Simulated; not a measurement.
# LuB2Co3, PBE: a self-consistent calculation at fixed positions

Program: an electronic-structure code (development build), plane waves with its own PAW datasets. The cell is a slab in vacuum. It was generated, and needn't be a real material.

## Input

Lengths are in Å, energies in eV and positions fractional. Keys for the starting density, mixing and convergence are left out.

```yaml
crystal:
  lattice:
    - [3.088205, 0.0, 0.0]
    - [-0.009606, 5.002529, 0.0]
    - [0.0, 0.0, 20.85585818]
  atoms:
    - { symbol: Lu, position: [0.98203, 0.715055, 0.46892752] }
    - { symbol: B, position: [0.037352, 0.306714, 0.40755935] }
    - { symbol: B, position: [0.078549, 0.272916, 0.55216844] }
    - { symbol: Co, position: [0.494066, 0.298776, 0.48364644] }
    - { symbol: Co, position: [0.55162, 0.049716, 0.59244065] }
    - { symbol: Co, position: [0.536354, 0.522429, 0.58202932] }
kpoints:
  mp_grid: { grid: [6, 4, 1], shift: [0.0, 0.0, 0.0] }
magnetization:
  spin_polarized: false
scf:
  occupations: { method: fermi_dirac, width: 0.0323 }
  lower_state_search: "off"
hamiltonian:
  pseudopotentials: { kind: paw }
  xc: pbe
efield:
  axis: 3
  dipole_correction: true
basis:
  ecutwfc: 420
```

## Result

- Free energy: -30417.1547 eV per cell, -5069.5258 eV per atom (its zero depends on the PAW datasets)
- Energy extrapolated to zero smearing: -30417.1435 eV per cell
- Valence electrons: 82
- k-points at the start of the run: 14
- Spin: not polarised

Electrons near each atom are the smooth valence density's integral over a sphere (radii in Å: Lu 1.40, B 1.15, Co 1.39). The spheres may overlap, only waves up to 11 Å⁻¹ are summed, and the values aren't ionic charges.

| Atom | Electrons |
|---|---|
| Lu 1 | 23.02 |
| B 2 | 2.33 |
| B 3 | 3.06 |
| Co 4 | 17.21 |
| Co 5 | 16.56 |
| Co 6 | 16.76 |

Long-wave Fourier components of the smooth valence density, as its integral over the cell times exp(-iG·r), in electrons:

| h k l | d, Å | Re | Im |
|---|---|---|---|
| 0 0 1 | 20.856 | -75.1 | 10.4 |
| 0 0 2 | 10.428 | 56.8 | -16.0 |
| 0 0 3 | 6.952 | -33.0 | 13.8 |
| 0 0 4 | 5.214 | 10.9 | -3.99 |
| 0 1 0 | 5.003 | -11.0 | -0.60 |
| 0 1 1 | 4.864 | 14.6 | 2.15 |
| 0 1 -1 | 4.864 | 7.51 | -2.27 |
| 0 1 2 | 4.510 | -17.6 | -1.85 |
| 0 1 -2 | 4.510 | -4.45 | 5.16 |
| 0 0 5 | 4.171 | 4.23 | -10.9 |
| 0 1 3 | 4.061 | 19.1 | 0.20 |
| 0 1 -3 | 4.061 | 1.78 | -6.71 |
| 0 1 4 | 3.610 | -18.5 | 1.47 |
| 0 1 -4 | 3.610 | 0.69 | 6.25 |

This state isn't known to be the ground state.
